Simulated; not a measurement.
# Cr4H4, r2SCANh: a self-consistent calculation at fixed positions

Program: an electronic-structure code (development build), plane waves with its own PAW datasets. The cell is a known structure type with other elements put in, at an estimated volume. It was generated, and needn't be a real material.

## Input

Lengths are in Å, energies in eV and positions fractional. Keys for the starting density, mixing and convergence are left out.

```yaml
crystal:
  lattice:
    - [4.57125, 0.0, 0.0]
    - [0.0, 4.250461, 0.0]
    - [0.0, 0.0, 2.704839]
  atoms:
    - { symbol: Cr, position: [0.189, 0.002, 0.25] }
    - { symbol: Cr, position: [0.811, 0.998, 0.75] }
    - { symbol: Cr, position: [0.689, 0.498, 0.75] }
    - { symbol: Cr, position: [0.311, 0.502, 0.25] }
    - { symbol: H, position: [0.572, 0.231, 0.25] }
    - { symbol: H, position: [0.428, 0.769, 0.75] }
    - { symbol: H, position: [0.072, 0.269, 0.75] }
    - { symbol: H, position: [0.928, 0.731, 0.25] }
kpoints:
  mp_grid: { grid: [3, 3, 5], shift: [0, 0, 0] }
magnetization:
  spin_polarized: false
scf:
  occupations: { method: gaussian, width: 0.0319 }
hamiltonian:
  pseudopotentials: { kind: paw }
  xc: r2scanh
basis:
  ecutwfc: 500
```

## Result

The hybrid ran on the mesh above. Its free energy and density were then corrected to a 4×4×7 mesh, by adding the change that an r2SCAN run showed between the two meshes.

- Free energy: -13583.4842 eV per cell, -1697.9355 eV per atom (its zero depends on the PAW datasets)
- Valence electrons: 60
- k-points at the start of the run: 12
- Spin: not polarised

Electrons near each atom are the smooth valence density's integral over a sphere (radii in Å: Cr 1.40, H 0.66). The spheres may overlap, only waves up to 11 Å⁻¹ are summed, and the values aren't ionic charges.

| Atom | Electrons |
|---|---|
| Cr 1 | 14.68 |
| Cr 2 | 14.68 |
| Cr 3 | 14.68 |
| Cr 4 | 14.68 |
| H 5 | 0.78 |
| H 6 | 0.78 |
| H 7 | 0.78 |
| H 8 | 0.78 |

Long-wave Fourier components of the smooth valence density, as the integral over the cell of the density times exp(-iG·r), in electrons:

| h k l | d, Å | Re | Im |
|---|---|---|---|
| 1 1 0 | 3.113 | 14.5 | 0.00 |
| 1 -1 0 | 3.113 | 14.5 | 0.00 |
| 1 0 1 | 2.328 | -27.8 | 0.00 |
| 1 0 -1 | 2.328 | 27.8 | 0.00 |
| 2 0 0 | 2.286 | -20.5 | 0.00 |
| 0 2 0 | 2.125 | 26.2 | 0.00 |
| 1 1 1 | 2.042 | 1.47 | 0.00 |
| 1 1 -1 | 2.042 | -1.47 | 0.00 |
| 1 -1 1 | 2.042 | -1.47 | 0.00 |
| 1 -1 -1 | 2.042 | 1.47 | 0.00 |
| 2 1 0 | 2.013 | -1.53 | 0.00 |
| 2 -1 0 | 2.013 | 1.53 | 0.00 |
| 1 2 0 | 1.927 | -0.43 | 0.00 |
| 1 -2 0 | 1.927 | 0.43 | 0.00 |

This state isn't known to be the ground state. Spin polarisation was switched off, and a magnetic state may lie much lower.
